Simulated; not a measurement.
# Te2OsSc6, PBE: a self-consistent calculation at fixed positions

Program: an electronic-structure code (development build), plane waves with its own PAW datasets. The cell is disordered. It was generated, and needn't be a real material.

## Input

Lengths are in Å, energies in eV and positions fractional. Keys for the starting density, mixing and convergence are left out.

```yaml
crystal:
  lattice:
    - [6.008669, 1.087651, -0.498107]
    - [0.802184, 6.468379, 0.59586]
    - [-0.483257, -1.497994, 5.636019]
  atoms:
    - { symbol: Te, position: [0.687997, 0.824315, 0.852564] }
    - { symbol: Te, position: [0.874788, 0.378889, 0.765437] }
    - { symbol: Os, position: [0.425399, 0.553548, 0.803083] }
    - { symbol: Sc, position: [0.550286, 0.067142, 0.460002] }
    - { symbol: Sc, position: [0.651199, 0.465577, 0.300504] }
    - { symbol: Sc, position: [0.049, 0.921857, 0.69936] }
    - { symbol: Sc, position: [0.348005, 0.204229, 0.974603] }
    - { symbol: Sc, position: [0.045579, 0.062867, 0.232104] }
    - { symbol: Sc, position: [0.081146, 0.5938, 0.262036] }
kpoints:
  mp_grid: { grid: [3, 3, 3], shift: [0.0, 0.0, 0.5] }
magnetization:
  spin_polarized: false
scf:
  occupations: { method: fermi_dirac }
  lower_state_search: "off"
hamiltonian:
  pseudopotentials: { kind: paw }
  xc: pbe
basis:
  ecutwfc: 420
```

## Result

- Free energy: -38157.6608 eV per cell, -4239.7401 eV per atom (its zero depends on the PAW datasets)
- Energy extrapolated to zero smearing: -38157.4672 eV per cell
- Valence electrons: 114
- k-points at the start of the run: 14
- Spin: not polarised

Electrons near each atom are the smooth valence density's integral over a sphere (radii in Å: Te 1.40, Os 1.40, Sc 1.40). The spheres may overlap, only waves up to 11 Å⁻¹ are summed, and the values aren't ionic charges.

| Atom | Electrons |
|---|---|
| Te 1 | 14.30 |
| Te 2 | 14.27 |
| Os 3 | 14.66 |
| Sc 4 | 9.47 |
| Sc 5 | 9.51 |
| Sc 6 | 9.68 |
| Sc 7 | 9.69 |
| Sc 8 | 9.51 |
| Sc 9 | 9.44 |

Long-wave Fourier components of the smooth valence density, as its integral over the cell times exp(-iG·r), in electrons:

| h k l | d, Å | Re | Im |
|---|---|---|---|
| 0 1 0 | 6.219 | -5.73 | -1.48 |
| 1 0 0 | 5.788 | -1.59 | 8.76 |
| 0 0 1 | 5.683 | 8.62 | 18.0 |
| 1 1 0 | 4.929 | 2.93 | -3.27 |
| 0 1 -1 | 4.482 | 3.06 | 4.22 |
| 1 0 -1 | 4.434 | 4.85 | 2.63 |
| 1 1 -1 | 4.258 | -14.6 | -3.64 |
| 0 1 1 | 3.958 | -11.7 | -1.77 |
| 1 -1 0 | 3.773 | 9.29 | -2.53 |
| 1 0 1 | 3.759 | -10.7 | -10.7 |
| 1 1 1 | 3.350 | -1.92 | -1.69 |
| 1 -1 -1 | 3.189 | 27.2 | -0.07 |
| 0 2 0 | 3.109 | 17.4 | 0.92 |
| 1 -1 1 | 3.099 | 1.71 | 11.4 |

This state isn't known to be the ground state.
